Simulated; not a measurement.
# LaBAl2Ru2, a composed functional +U: a self-consistent calculation at fixed positions

Program: an electronic-structure code (development build), plane waves with its own PAW datasets. The cell is a slab in vacuum. It was generated, and needn't be a real material.

## Input

Lengths are in Å, energies in eV and positions fractional. Keys for the starting density, mixing and convergence are left out.

```yaml
crystal:
  lattice:
    - [4.187385, 0.0, 0.0]
    - [0.00857, 5.635404, 0.0]
    - [0.0, 0.0, 19.19702191]
  atoms:
    - { symbol: La, position: [0.012427, 0.495265, 0.55722299] }
    - { symbol: B, position: [0.993477, 0.035054, 0.55447968] }
    - { symbol: Al, position: [0.507259, 0.270935, 0.44277701] }
    - { symbol: Al, position: [0.515872, 0.727882, 0.45183703] }
    - { symbol: Ru, position: [0.472312, 0.000699, 0.55006295], spin: 2.0 }
    - { symbol: Ru, position: [0.965372, 0.011225, 0.44725667], spin: -2.0 }
kpoints:
  mp_grid: { grid: [4, 3, 1], shift: [0.0, 0.5, 0.0] }
magnetization:
  spin_polarized: true
scf:
  occupations: { method: cold, width: 0.0541 }
hamiltonian:
  pseudopotentials: { kind: paw }
  xc:
    exchange: { pbe: { weight: 1.0, kappa: 1.24, mu: 0.2055 } }
    correlation: lda
  hubbard:
    projectors: all-electron-ortho-atomic
    sites: [{ species: Ru, l: d, u_eff: 2.28 }]
efield:
  axis: 3
  dipole_correction: true
basis:
  ecutwfc: 420
```

## Result

- Free energy: -19407.5917 eV per cell, -3234.5986 eV per atom (its zero depends on the PAW datasets)
- Energy extrapolated to zero smearing: -19407.5912 eV per cell
- Valence electrons: 52
- k-points at the start of the run: 7
- Spin: collinear
- Total spin moment of the cell: about -1.0 μB

Electrons near each atom are the smooth valence density's integral over a sphere (radii in Å: La 1.40, B 1.15, Al 1.40, Ru 1.40). The spheres may overlap, only waves up to 11 Å⁻¹ are summed, and the values aren't ionic charges. The spin moments are the program's own, from other spheres that don't overlap.

| Atom | Electrons | Spin moment, μB |
|---|---|---|
| La 1 | 8.22 | -0.03 |
| B 2 | 3.01 | 0.01 |
| Al 3 | 2.21 | -0.01 |
| Al 4 | 2.25 | -0.01 |
| Ru 5 | 15.41 | -0.24 |
| Ru 6 | 15.35 | -0.21 |

Long-wave Fourier components of the smooth valence density, as its integral over the cell times exp(-iG·r), in electrons:

| h k l | d, Å | Re | Im |
|---|---|---|---|
| 0 0 1 | 19.197 | -48.2 | 2.58 |
| 0 0 2 | 9.598 | 37.9 | -4.61 |
| 0 0 3 | 6.399 | -23.9 | 5.76 |
| 0 1 0 | 5.635 | 21.8 | -1.85 |
| 0 1 1 | 5.407 | -20.6 | -0.07 |
| 0 1 -1 | 5.407 | -20.3 | 3.43 |
| 0 1 2 | 4.860 | 17.1 | 1.88 |
| 0 1 -2 | 4.860 | 16.6 | -4.30 |
| 0 0 4 | 4.799 | 9.64 | -5.94 |
| 0 1 3 | 4.229 | -11.9 | -3.13 |
| 0 1 -3 | 4.229 | -11.4 | 4.35 |
| 1 0 0 | 4.187 | 5.60 | 0.35 |
| 1 0 1 | 4.091 | -3.36 | -4.33 |
| 1 0 -1 | 4.091 | -6.83 | 3.70 |

This state isn't known to be the ground state.
